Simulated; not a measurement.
# Au8Gd4, a composed functional: a self-consistent calculation at fixed positions

Program: an electronic-structure code (development build), plane waves with its own PAW datasets. The cell is a known structure type with other elements put in, at an estimated volume. It was generated, and needn't be a real material.

## Input

Lengths are in Å, energies in eV and positions fractional. Keys for the starting density, mixing and convergence are left out.

```yaml
crystal:
  lattice:
    - [5.545108, 0.0, 0.0]
    - [-2.772554, 4.802205, 0.0]
    - [0.0, 0.0, 9.213698]
  atoms:
    - { symbol: Au, position: [0.0, 0.0, 0.0] }
    - { symbol: Au, position: [0.0, 0.0, 0.5] }
    - { symbol: Au, position: [0.833, 0.666, 0.25] }
    - { symbol: Au, position: [0.167, 0.833, 0.75] }
    - { symbol: Au, position: [0.334, 0.167, 0.25] }
    - { symbol: Au, position: [0.167, 0.334, 0.75] }
    - { symbol: Au, position: [0.833, 0.167, 0.25] }
    - { symbol: Au, position: [0.666, 0.833, 0.75] }
    - { symbol: Gd, position: [0.3333, 0.6667, 0.063] }
    - { symbol: Gd, position: [0.6666, 0.3333, 0.563] }
    - { symbol: Gd, position: [0.3333, 0.6667, 0.437] }
    - { symbol: Gd, position: [0.6667, 0.3334, 0.937] }
kpoints:
  mp_grid: { grid: [4, 4, 2], shift: [0.0, 0.0, 0.0] }
magnetization:
  spin_polarized: false
scf:
  occupations: { method: fermi_dirac }
  lower_state_search: "off"
hamiltonian:
  pseudopotentials: { kind: paw }
  xc: { exchange: { pbe: 0.19, b88: 0.81 }, correlation: pbe }
basis:
  ecutwfc: 420
```

## Result

- Free energy: -142865.5386 eV per cell, -11905.4616 eV per atom (its zero depends on the PAW datasets)
- Energy extrapolated to zero smearing: -142863.8256 eV per cell
- Valence electrons: 224
- k-points at the start of the run: 14
- Spin: not polarised

Electrons near each atom are the smooth valence density's integral over a sphere (radii in Å: Au 1.40, Gd 1.40). The spheres may overlap, only waves up to 11 Å⁻¹ are summed, and the values aren't ionic charges.

| Atom | Electrons |
|---|---|
| Au 1 | 17.97 |
| Au 2 | 17.97 |
| Au 3 | 17.97 |
| Au 4 | 17.97 |
| Au 5 | 17.97 |
| Au 6 | 17.97 |
| Au 7 | 17.97 |
| Au 8 | 17.97 |
| Gd 9 | 15.87 |
| Gd 10 | 15.87 |
| Gd 11 | 15.87 |
| Gd 12 | 15.87 |

Long-wave Fourier components of the smooth valence density, as the integral over the cell of the density times exp(-iG·r), in electrons:

| h k l | d, Å | Re | Im |
|---|---|---|---|
| 0 1 0 | 4.802 | 18.2 | 0.00 |
| 1 0 0 | 4.802 | 18.2 | 0.00 |
| 1 -1 0 | 4.802 | 18.2 | -0.01 |
| 0 0 2 | 4.607 | -22.3 | 0.00 |
| 0 1 1 | 4.258 | -7.98 | 0.00 |
| 0 1 -1 | 4.258 | 7.96 | 0.01 |
| 1 0 1 | 4.258 | 7.98 | 0.00 |
| 1 0 -1 | 4.258 | -7.96 | 0.01 |
| 1 -1 1 | 4.258 | -7.97 | 0.01 |
| 1 -1 -1 | 4.258 | 7.97 | -0.01 |
| 0 1 2 | 3.325 | -3.04 | 0.00 |
| 0 1 -2 | 3.325 | -3.03 | 0.01 |
| 1 0 2 | 3.325 | -3.04 | 0.00 |
| 1 0 -2 | 3.325 | -3.03 | -0.01 |

This state isn't known to be the ground state. Spin polarisation was switched off, and a magnetic state may lie much lower.
